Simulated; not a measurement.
# K4O6Pd4, a composed functional: a self-consistent calculation at fixed positions

Program: an electronic-structure code (development build), plane waves with its own PAW datasets. The cell is a known structure type with other elements put in, at an estimated volume. It was generated, and needn't be a real material.

## Input

Lengths are in Å, energies in eV and positions fractional. Keys for the starting density, mixing and convergence are left out.

```yaml
crystal:
  lattice:
    - [-3.890673, 3.890673, 3.890673]
    - [3.890673, -3.890673, 3.890673]
    - [3.890673, 3.890673, -3.890673]
  atoms:
    - { symbol: K, position: [0.0464, 0.0464, 0.0464] }
    - { symbol: K, position: [0.5, 0.0, 0.4536] }
    - { symbol: K, position: [0.4536, 0.5, 0.0] }
    - { symbol: K, position: [0.0, 0.4536, 0.5] }
    - { symbol: O, position: [0.25, 0.5387, 0.2887] }
    - { symbol: O, position: [0.75, 0.9613, 0.2113] }
    - { symbol: O, position: [0.2887, 0.25, 0.5387] }
    - { symbol: O, position: [0.2113, 0.75, 0.9613] }
    - { symbol: O, position: [0.5387, 0.2887, 0.25] }
    - { symbol: O, position: [0.9613, 0.2113, 0.75] }
    - { symbol: Pd, position: [0.5124, 0.5124, 0.5124] }
    - { symbol: Pd, position: [0.5, 0.0, 0.9876] }
    - { symbol: Pd, position: [0.9876, 0.5, 0.0] }
    - { symbol: Pd, position: [0.0, 0.9876, 0.5] }
kpoints:
  mp_grid: { grid: [3, 3, 3], shift: [0.0, 0.0, 0.0] }
magnetization:
  spin_polarized: false
scf:
  occupations: { method: fermi_dirac, width: 0.0134 }
  lower_state_search: "off"
hamiltonian:
  pseudopotentials: { kind: paw }
  xc: { exchange: b88, correlation: lda }
basis:
  ecutwfc: 420
```

## Result

- Free energy: -37871.0612 eV per cell, -2705.0758 eV per atom (its zero depends on the PAW datasets)
- Energy extrapolated to zero smearing: -37871.0593 eV per cell
- Valence electrons: 144
- k-points at the start of the run: 4
- Spin: not polarised

Electrons near each atom are the smooth valence density's integral over a sphere (radii in Å: K 1.40, O 0.95, Pd 1.40). The spheres may overlap, only waves up to 11 Å⁻¹ are summed, and the values aren't ionic charges.

| Atom | Electrons |
|---|---|
| K 1 | 7.97 |
| K 2 | 7.97 |
| K 3 | 7.97 |
| K 4 | 7.97 |
| O 5 | 5.63 |
| O 6 | 5.63 |
| O 7 | 5.63 |
| O 8 | 5.63 |
| O 9 | 5.63 |
| O 10 | 5.63 |
| Pd 11 | 17.36 |
| Pd 12 | 17.36 |
| Pd 13 | 17.36 |
| Pd 14 | 17.36 |

Long-wave Fourier components of the smooth valence density, as its integral over the cell times exp(-iG·r), in electrons:

| h k l | d, Å | Re | Im |
|---|---|---|---|
| 0 0 1 | 5.502 | 0.00 | -10.0 |
| 0 1 0 | 5.502 | 0.00 | -10.0 |
| 0 1 -1 | 5.502 | 0.00 | 10.0 |
| 1 0 0 | 5.502 | 0.00 | -10.0 |
| 1 0 -1 | 5.502 | 0.00 | -10.0 |
| 1 -1 0 | 5.502 | 0.00 | 10.0 |
| 1 1 -1 | 3.891 | -39.5 | 0.00 |
| 1 -1 1 | 3.891 | -39.5 | 0.00 |
| 1 -1 -1 | 3.891 | -39.5 | 0.00 |
| 1 0 1 | 3.177 | 3.28 | 6.54 |
| 1 1 0 | 3.177 | 3.28 | 6.54 |
| 0 1 1 | 3.177 | 3.28 | 6.54 |
| 0 1 -2 | 3.177 | 3.28 | 6.54 |
| 0 2 -1 | 3.177 | -3.28 | 6.54 |

This state isn't known to be the ground state.
